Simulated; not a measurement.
# O6RhReSr2, BLYP: a self-consistent calculation at fixed positions

Program: an electronic-structure code (development build), plane waves with its own PAW datasets. The cell is a slab in vacuum. It was generated, and needn't be a real material.

## Input

Lengths are in Å, energies in eV and positions fractional. Keys for the starting density, mixing and convergence are left out.

```yaml
crystal:
  lattice:
    - [5.261795, 0.0, 0.0]
    - [-0.040136, 5.489185, 0.0]
    - [0.0, 0.0, 13.592]
  atoms:
    - { symbol: O, position: [0.346568, 0.41062, 0.078686] }
    - { symbol: O, position: [0.390103, 0.914988, 0.066491] }
    - { symbol: O, position: [0.888793, 0.839033, 0.067871] }
    - { symbol: O, position: [0.802719, 0.35501, 0.071589] }
    - { symbol: Rh, position: [0.131134, 0.109117, 0.067295] }
    - { symbol: Re, position: [0.614565, 0.610419, 0.074511] }
    - { symbol: Sr, position: [0.112168, 0.613354, 0.210499] }
    - { symbol: Sr, position: [0.595614, 0.118503, 0.212816] }
    - { symbol: O, position: [0.597334, 0.623119, 0.199918] }
    - { symbol: O, position: [0.083719, 0.104199, 0.217572] }
kpoints:
  mp_grid: { grid: [4, 4, 1], shift: [0.0, 0.5, 0.0] }
magnetization:
  spin_polarized: false
scf:
  occupations: { method: gaussian, width: 0.0141 }
  lower_state_search: "off"
hamiltonian:
  pseudopotentials: { kind: paw }
  xc: blyp
basis:
  ecutwfc: 420
```

## Result

- Free energy: -27838.8407 eV per cell, -2783.8841 eV per atom (its zero depends on the PAW datasets)
- Energy extrapolated to zero smearing: -27838.8407 eV per cell
- Valence electrons: 88
- k-points at the start of the run: 8
- Spin: not polarised

Electrons near each atom are the smooth valence density's integral over a sphere (radii in Å: O 0.95, Rh 1.40, Re 1.40, Sr 1.40). The spheres may overlap, only waves up to 11 Å⁻¹ are summed, and the values aren't ionic charges.

| Atom | Electrons |
|---|---|
| O 1 | 5.88 |
| O 2 | 5.84 |
| O 3 | 5.76 |
| O 4 | 5.87 |
| Rh 5 | 17.00 |
| Re 6 | 15.52 |
| Sr 7 | 8.08 |
| Sr 8 | 8.07 |
| O 9 | 5.91 |
| O 10 | 5.59 |

Long-wave Fourier components of the smooth valence density, as its integral over the cell times exp(-iG·r), in electrons:

| h k l | d, Å | Re | Im |
|---|---|---|---|
| 0 0 1 | 13.592 | 57.0 | -53.4 |
| 0 0 2 | 6.796 | 7.64 | -53.0 |
| 0 1 0 | 5.489 | 2.13 | -1.11 |
| 1 0 0 | 5.262 | -0.52 | -2.34 |
| 0 1 1 | 5.090 | 1.06 | -1.08 |
| 0 1 -1 | 5.090 | 1.89 | -0.26 |
| 1 0 1 | 4.907 | -1.58 | -1.11 |
| 1 0 -1 | 4.907 | 0.31 | -2.36 |
| 0 0 3 | 4.531 | -5.79 | -26.6 |
| 0 1 2 | 4.270 | 1.58 | -0.11 |
| 0 1 -2 | 4.270 | 1.58 | -1.25 |
| 1 0 2 | 4.160 | -0.60 | 0.57 |
| 1 0 -2 | 4.160 | 1.04 | -2.90 |
| 1 -1 0 | 3.812 | 20.3 | -3.29 |

This state isn't known to be the ground state.
